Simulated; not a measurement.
# AgO2Fe, a composed functional: a self-consistent calculation at fixed positions

Program: an electronic-structure code (development build), plane waves with its own PAW datasets. The cell matches entry 4331398 of the Crystallography Open Database, at 1.035 times its volume per atom.

## Input

Lengths are in Å, energies in eV and positions fractional. Keys for the starting density, mixing and convergence are left out.

```yaml
crystal:
  lattice:
    - [3.074123, 0.0, 0.0]
    - [-1.537062, 2.662271, 0.0]
    - [-1.537062, 0.88742, 6.268082]
  atoms:
    - { symbol: Ag, position: [0.0, 0.0, 0.0] }
    - { symbol: O, position: [0.1112, 0.8888, 0.3336] }
    - { symbol: O, position: [0.8888, 0.1112, 0.6664] }
    - { symbol: Fe, position: [0.5, 0.5, 0.5], spin: 4.0 }
kpoints:
  mp_grid: { grid: [4, 4, 2], shift: [0, 0, 0] }
magnetization:
  spin_polarized: true
scf:
  occupations: { method: cold, width: 0.0331 }
hamiltonian:
  pseudopotentials: { kind: paw }
  xc:
    exchange: pbe
    correlation: pbe
    exx: { coeff: 0.218, omega: 0.221 }
basis:
  ecutwfc: 420
```

## Result

The hybrid ran on the mesh above. Its free energy and density were then corrected to a 7×7×3 mesh, by adding the change that a PBE run showed between the two meshes.

- Free energy: -13206.3002 eV per cell, -3301.5751 eV per atom (its zero depends on the PAW datasets)
- Valence electrons: 47
- k-points at the start of the run: 14
- Spin: collinear
- Total spin moment of the cell: about 5.3 μB

Electrons near each atom are the smooth valence density's integral over a sphere (radii in Å: Ag 1.40, O 0.95, Fe 1.40). The spheres may overlap, only waves up to 11 Å⁻¹ are summed, and the values aren't ionic charges. The spin moments are the program's own, from other spheres that don't overlap.

| Atom | Electrons | Spin moment, μB |
|---|---|---|
| Ag 1 | 18.12 | 0.03 |
| O 2 | 5.73 | 0.30 |
| O 3 | 5.73 | 0.30 |
| Fe 4 | 15.52 | 4.05 |

Long-wave Fourier components of the smooth valence density, as its integral over the cell times exp(-iG·r), in electrons:

| h k l | d, Å | Re | Im |
|---|---|---|---|
| 0 0 1 | 6.268 | -3.00 | 0.00 |
| 0 0 2 | 3.134 | 19.8 | 0.00 |
| 0 1 0 | 2.636 | 7.38 | 0.00 |
| 1 -1 -1 | 2.636 | 7.38 | 0.00 |
| 1 0 0 | 2.636 | 7.38 | 0.00 |
| 0 1 1 | 2.562 | 22.6 | 0.00 |
| 1 -1 0 | 2.562 | 22.6 | 0.00 |
| 1 0 -1 | 2.562 | 22.6 | 0.00 |
| 0 1 -1 | 2.317 | 12.7 | 0.00 |
| 1 -1 -2 | 2.317 | 12.7 | 0.00 |
| 1 0 1 | 2.317 | 12.7 | 0.00 |
| 0 1 2 | 2.173 | -5.91 | 0.00 |
| 1 0 -2 | 2.173 | -5.91 | 0.00 |
| 1 -1 1 | 2.173 | -5.92 | 0.00 |

This state isn't known to be the ground state.
